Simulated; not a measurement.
# Ba3SnO, PBE: a self-consistent calculation at fixed positions

Program: an electronic-structure code (development build), plane waves with its own PAW datasets. The cell is strained, with displaced atoms. It was generated, and needn't be a real material.

## Input

Lengths are in Å, energies in eV and positions fractional. Keys for the starting density, mixing and convergence are left out.

```yaml
crystal:
  lattice:
    - [5.296931, -0.032052, 0.025925]
    - [-0.032052, 5.332122, -0.052469]
    - [0.025925, -0.052469, 5.490154]
  atoms:
    - { symbol: Ba, position: [0.502934, 0.022866, 0.007089] }
    - { symbol: Ba, position: [0.026371, 0.52045, 0.005122] }
    - { symbol: Ba, position: [0.990362, 0.985509, 0.497717] }
    - { symbol: Sn, position: [0.493146, 0.518702, 0.498561] }
    - { symbol: O, position: [0.99598, 0.008121, 0.980297] }
kpoints:
  mp_grid: { grid: [4, 4, 4], shift: [0.5, 0.5, 0.0] }
magnetization:
  spin_polarized: false
scf:
  occupations: { method: fermi_dirac, width: 0.0197 }
  lower_state_search: "off"
hamiltonian:
  pseudopotentials: { kind: paw }
  xc: pbe
basis:
  ecutwfc: 420
```

## Result

- Free energy: -24444.7715 eV per cell, -4888.9543 eV per atom (its zero depends on the PAW datasets)
- Energy extrapolated to zero smearing: -24444.7714 eV per cell
- Valence electrons: 50
- k-points at the start of the run: 32
- Spin: not polarised

Electrons near each atom are the smooth valence density's integral over a sphere (radii in Å: Ba 1.40, Sn 1.40, O 0.95). The spheres may overlap, only waves up to 11 Å⁻¹ are summed, and the values aren't ionic charges.

| Atom | Electrons |
|---|---|
| Ba 1 | 7.42 |
| Ba 2 | 7.42 |
| Ba 3 | 7.41 |
| Sn 4 | 12.25 |
| O 5 | 5.62 |

Long-wave Fourier components of the smooth valence density, as the integral over the cell of the density times exp(-iG·r), in electrons:

| h k l | d, Å | Re | Im |
|---|---|---|---|
| 0 0 1 | 5.489 | 0.60 | -0.03 |
| 0 1 0 | 5.331 | 0.68 | 1.61 |
| 1 0 0 | 5.296 | 0.54 | -0.94 |
| 0 1 -1 | 3.862 | 10.0 | -2.56 |
| 1 0 1 | 3.830 | 9.99 | 0.28 |
| 1 0 -1 | 3.794 | 10.0 | -1.17 |
| 0 1 1 | 3.788 | 10.0 | -1.30 |
| 1 -1 0 | 3.780 | 9.97 | 1.39 |
| 1 1 0 | 3.735 | 10.2 | 2.01 |
| 1 -1 1 | 3.143 | -14.8 | -0.48 |
| 1 1 -1 | 3.098 | -14.3 | 0.87 |
| 1 -1 -1 | 3.084 | -14.2 | -1.91 |
| 1 1 1 | 3.078 | -14.0 | 2.29 |
| 0 0 2 | 2.745 | 20.2 | 0.85 |

This state isn't known to be the ground state.
